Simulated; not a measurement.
# Cu2O6V2F2, PBE +U: a self-consistent calculation at fixed positions

Program: an electronic-structure code (development build), plane waves with its own PAW datasets. The cell is a known structure type with other elements put in, then strained and with its atoms displaced. It was generated, and needn't be a real material.

## Input

Lengths are in Å, energies in eV and positions fractional. Keys for the starting density, mixing and convergence are left out.

```yaml
crystal:
  lattice:
    - [3.696764, 5.432379, 0.149833]
    - [-3.687132, 5.403491, 0.057908]
    - [0.367796, 0.485356, 3.807197]
  atoms:
    - { symbol: Cu, position: [0.653884, 0.803597, 0.301961], spin: 1.0 }
    - { symbol: Cu, position: [0.361686, 0.178758, 0.721021], spin: 1.0 }
    - { symbol: O, position: [0.30588, 0.498523, 0.722318] }
    - { symbol: O, position: [0.698001, 0.507066, 0.282199] }
    - { symbol: O, position: [0.40003, 0.894138, 0.690174] }
    - { symbol: O, position: [0.599813, 0.109826, 0.312581] }
    - { symbol: V, position: [0.150075, 0.780735, 0.756488], spin: -2.0 }
    - { symbol: V, position: [0.830525, 0.219632, 0.257264], spin: -2.0 }
    - { symbol: O, position: [0.069364, 0.859641, 0.251417] }
    - { symbol: O, position: [0.914783, 0.143288, 0.739038] }
    - { symbol: F, position: [0.848356, 0.769952, 0.816266] }
    - { symbol: F, position: [0.150451, 0.246036, 0.194892] }
kpoints:
  mp_grid: { grid: [3, 3, 5], shift: [0.0, 0.5, 0.5] }
magnetization:
  spin_polarized: true
scf:
  occupations: { method: fermi_dirac }
hamiltonian:
  pseudopotentials: { kind: paw }
  xc: pbe
  hubbard:
    projectors: all-electron-ortho-atomic
    sites:
      - { species: Cu, l: d, u_eff: 1.73 }
      - { species: V, l: d, u_eff: 5.32 }
basis:
  ecutwfc: 420
```

## Result

- Free energy: -24084.1581 eV per cell, -2007.0132 eV per atom (its zero depends on the PAW datasets)
- Energy extrapolated to zero smearing: -24084.1044 eV per cell
- Valence electrons: 114
- k-points at the start of the run: 23
- Spin: collinear
- Total spin moment of the cell: about -0.1 μB

Electrons near each atom are the smooth valence density's integral over a sphere (radii in Å: Cu 1.40, O 0.95, V 1.40, F 0.96). The spheres may overlap, only waves up to 11 Å⁻¹ are summed, and the values aren't ionic charges. The spin moments are the program's own, from other spheres that don't overlap.

| Atom | Electrons | Spin moment, μB |
|---|---|---|
| Cu 1 | 18.93 | 0.64 |
| Cu 2 | 18.95 | -0.40 |
| O 3 | 5.61 | 0.20 |
| O 4 | 5.62 | 0.33 |
| O 5 | 5.64 | 0.18 |
| O 6 | 5.65 | 0.18 |
| V 7 | 12.86 | -0.79 |
| V 8 | 12.86 | -0.63 |
| O 9 | 5.59 | 0.35 |
| O 10 | 5.59 | 0.25 |
| F 11 | 6.71 | 0.07 |
| F 12 | 6.66 | -0.02 |

Long-wave Fourier components of the smooth valence density, as its integral over the cell times exp(-iG·r), in electrons:

| h k l | d, Å | Re | Im |
|---|---|---|---|
| 0 1 0 | 6.088 | 23.1 | 0.73 |
| 1 0 0 | 6.027 | -4.40 | 2.29 |
| 1 1 0 | 5.362 | -12.4 | 1.78 |
| 0 0 1 | 3.792 | -9.45 | 0.48 |
| 1 -1 0 | 3.670 | 7.91 | -1.84 |
| 1 0 1 | 3.490 | 49.4 | -3.62 |
| 1 1 1 | 3.333 | -13.1 | 1.23 |
| 0 1 -1 | 3.230 | -4.97 | -2.91 |
| 1 2 0 | 3.227 | -11.2 | 0.43 |
| 0 1 1 | 3.208 | -2.24 | 1.48 |
| 2 1 0 | 3.200 | 39.2 | 1.69 |
| 0 2 0 | 3.044 | -37.2 | -1.44 |
| 2 0 0 | 3.014 | -17.1 | 0.53 |
| 1 0 -1 | 2.988 | -26.5 | -1.43 |

This state isn't known to be the ground state.
